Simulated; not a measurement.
# MnI2Er2S4Tl2, PBE: a self-consistent calculation at fixed positions

Program: an electronic-structure code (development build), plane waves with its own PAW datasets. The cell is a stack of two films. It was generated, and needn't be a real material.

## Input

Lengths are in Å, energies in eV and positions fractional. Keys for the starting density, mixing and convergence are left out.

```yaml
crystal:
  lattice:
    - [4.078249, -0.087866, 0.042521]
    - [-1.873798, -7.671232, -0.088195]
    - [0.11382, 0.095226, 10.944514]
  atoms:
    - { symbol: Mn, position: [0.975172, 0.383639, 0.136395] }
    - { symbol: I, position: [0.562301, 0.604382, 0.107359] }
    - { symbol: I, position: [0.339017, 0.064466, 0.19268] }
    - { symbol: Er, position: [0.453415, 0.753128, 0.481968] }
    - { symbol: Er, position: [0.920572, 0.674847, 0.758025] }
    - { symbol: S, position: [0.878234, 0.550581, 0.546853] }
    - { symbol: S, position: [0.245345, 0.393563, 0.822348] }
    - { symbol: S, position: [0.111378, 0.96494, 0.367997] }
    - { symbol: S, position: [0.568286, 0.884125, 0.688152] }
    - { symbol: Tl, position: [0.187298, 0.156942, 0.610069] }
    - { symbol: Tl, position: [0.573281, 0.114713, 0.926248] }
kpoints:
  mp_grid: { grid: [5, 3, 2], shift: [0.0, 0.0, 0.0] }
magnetization:
  spin_polarized: false
scf:
  occupations: { method: fermi_dirac }
  lower_state_search: "off"
hamiltonian:
  pseudopotentials: { kind: paw }
  xc: pbe
basis:
  ecutwfc: 420
```

## Result

- Free energy: -69597.2624 eV per cell, -6327.0239 eV per atom (its zero depends on the PAW datasets)
- Energy extrapolated to zero smearing: -69596.4994 eV per cell
- Valence electrons: 143
- k-points at the start of the run: 16
- Spin: not polarised

Electrons near each atom are the smooth valence density's integral over a sphere (radii in Å: Mn 1.40, I 1.40, Er 1.40, S 1.32, Tl 1.40). The spheres may overlap, only waves up to 11 Å⁻¹ are summed, and the values aren't ionic charges.

| Atom | Electrons |
|---|---|
| Mn 1 | 13.97 |
| I 2 | 15.09 |
| I 3 | 15.21 |
| Er 4 | 20.08 |
| Er 5 | 20.04 |
| S 6 | 5.42 |
| S 7 | 5.15 |
| S 8 | 5.52 |
| S 9 | 5.47 |
| Tl 10 | 11.19 |
| Tl 11 | 11.17 |

Long-wave Fourier components of the smooth valence density, as its integral over the cell times exp(-iG·r), in electrons:

| h k l | d, Å | Re | Im |
|---|---|---|---|
| 0 0 1 | 10.941 | 0.53 | 3.61 |
| 0 1 0 | 7.709 | -2.51 | 18.0 |
| 0 1 -1 | 6.356 | 1.57 | -19.6 |
| 0 1 1 | 6.249 | -23.6 | -28.1 |
| 0 0 2 | 5.471 | -4.26 | -29.8 |
| 0 1 -2 | 4.500 | 7.69 | -9.04 |
| 0 1 2 | 4.424 | -8.35 | 16.4 |
| 1 0 0 | 3.982 | -9.70 | -6.84 |
| 1 -1 0 | 3.898 | -3.39 | -6.85 |
| 0 2 0 | 3.854 | -8.26 | -31.3 |
| 1 0 1 | 3.762 | -10.2 | 27.4 |
| 1 0 -1 | 3.723 | 11.5 | -2.05 |
| 1 -1 1 | 3.701 | 4.00 | -6.38 |
| 0 2 -1 | 3.656 | 9.91 | 14.2 |

This state isn't known to be the ground state.
